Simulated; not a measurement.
# Sc4Sn8Ir4, a composed functional: a self-consistent calculation at fixed positions

Program: an electronic-structure code (development build), plane waves with its own PAW datasets. The cell is a known structure type with other elements put in, then strained and with its atoms displaced. It was generated, and needn't be a real material.

## Input

Lengths are in Å, energies in eV and positions fractional. Keys for the starting density, mixing and convergence are left out.

```yaml
crystal:
  lattice:
    - [7.120383, 0.049602, -0.055344]
    - [0.031731, 4.546963, -0.004112]
    - [-0.08371, -0.009722, 10.623918]
  atoms:
    - { symbol: Sc, position: [0.247745, 0.285055, 0.304746] }
    - { symbol: Sc, position: [0.251453, 0.746282, 0.811664] }
    - { symbol: Sc, position: [0.723444, 0.245757, 0.17644] }
    - { symbol: Sc, position: [0.791726, 0.748856, 0.679576] }
    - { symbol: Sn, position: [0.224679, 0.285934, 0.039584] }
    - { symbol: Sn, position: [0.28308, 0.742432, 0.537685] }
    - { symbol: Sn, position: [0.71708, 0.269761, 0.471405] }
    - { symbol: Sn, position: [0.792899, 0.756551, 0.990504] }
    - { symbol: Ir, position: [0.572636, 0.24291, 0.918942] }
    - { symbol: Ir, position: [0.91976, 0.771696, 0.421946] }
    - { symbol: Ir, position: [0.072155, 0.251559, 0.595285] }
    - { symbol: Ir, position: [0.447567, 0.779009, 0.110282] }
    - { symbol: Sn, position: [0.979274, 0.236021, 0.838989] }
    - { symbol: Sn, position: [0.526789, 0.740334, 0.350473] }
    - { symbol: Sn, position: [0.435734, 0.271675, 0.651826] }
    - { symbol: Sn, position: [0.997214, 0.697659, 0.16429] }
kpoints:
  mp_grid: { grid: [3, 4, 2], shift: [0.0, 0.0, 0.0] }
magnetization:
  spin_polarized: false
scf:
  occupations: { method: fermi_dirac }
  lower_state_search: "off"
hamiltonian:
  pseudopotentials: { kind: paw }
  xc: { exchange: { rpbe: 0.12, b88: 0.88 }, correlation: lda }
basis:
  ecutwfc: 420
```

## Result

- Free energy: -105696.6087 eV per cell, -6606.0380 eV per atom (its zero depends on the PAW datasets)
- Energy extrapolated to zero smearing: -105696.5354 eV per cell
- Valence electrons: 224
- k-points at the start of the run: 14
- Spin: not polarised

Electrons near each atom are the smooth valence density's integral over a sphere (radii in Å: Sc 1.40, Sn 1.40, Ir 1.40). The spheres may overlap, only waves up to 11 Å⁻¹ are summed, and the values aren't ionic charges.

| Atom | Electrons |
|---|---|
| Sc 1 | 9.47 |
| Sc 2 | 9.46 |
| Sc 3 | 9.53 |
| Sc 4 | 9.41 |
| Sn 5 | 12.46 |
| Sn 6 | 12.56 |
| Sn 7 | 12.48 |
| Sn 8 | 12.60 |
| Ir 9 | 15.79 |
| Ir 10 | 15.90 |
| Ir 11 | 15.98 |
| Ir 12 | 15.90 |
| Sn 13 | 12.48 |
| Sn 14 | 12.55 |
| Sn 15 | 12.51 |
| Sn 16 | 12.66 |

Long-wave Fourier components of the smooth valence density, as its integral over the cell times exp(-iG·r), in electrons:

| h k l | d, Å | Re | Im |
|---|---|---|---|
| 0 0 1 | 10.623 | -1.95 | -2.80 |
| 1 0 0 | 7.119 | 1.12 | 0.77 |
| 1 0 -1 | 5.957 | -17.5 | -3.84 |
| 1 0 1 | 5.872 | -4.92 | 10.4 |
| 0 0 2 | 5.311 | 23.7 | -10.4 |
| 0 1 0 | 4.547 | -5.60 | -0.29 |
| 1 0 -2 | 4.289 | 16.3 | 8.22 |
| 1 0 2 | 4.226 | -18.6 | 6.86 |
| 0 1 -1 | 4.182 | -23.7 | -6.30 |
| 0 1 1 | 4.177 | 26.4 | -0.67 |
| 1 1 0 | 3.856 | -7.44 | 6.93 |
| 1 -1 0 | 3.808 | 3.99 | 2.44 |
| 1 1 -1 | 3.636 | -10.4 | -3.58 |
| 1 1 1 | 3.613 | -9.90 | 9.46 |

This state isn't known to be the ground state.
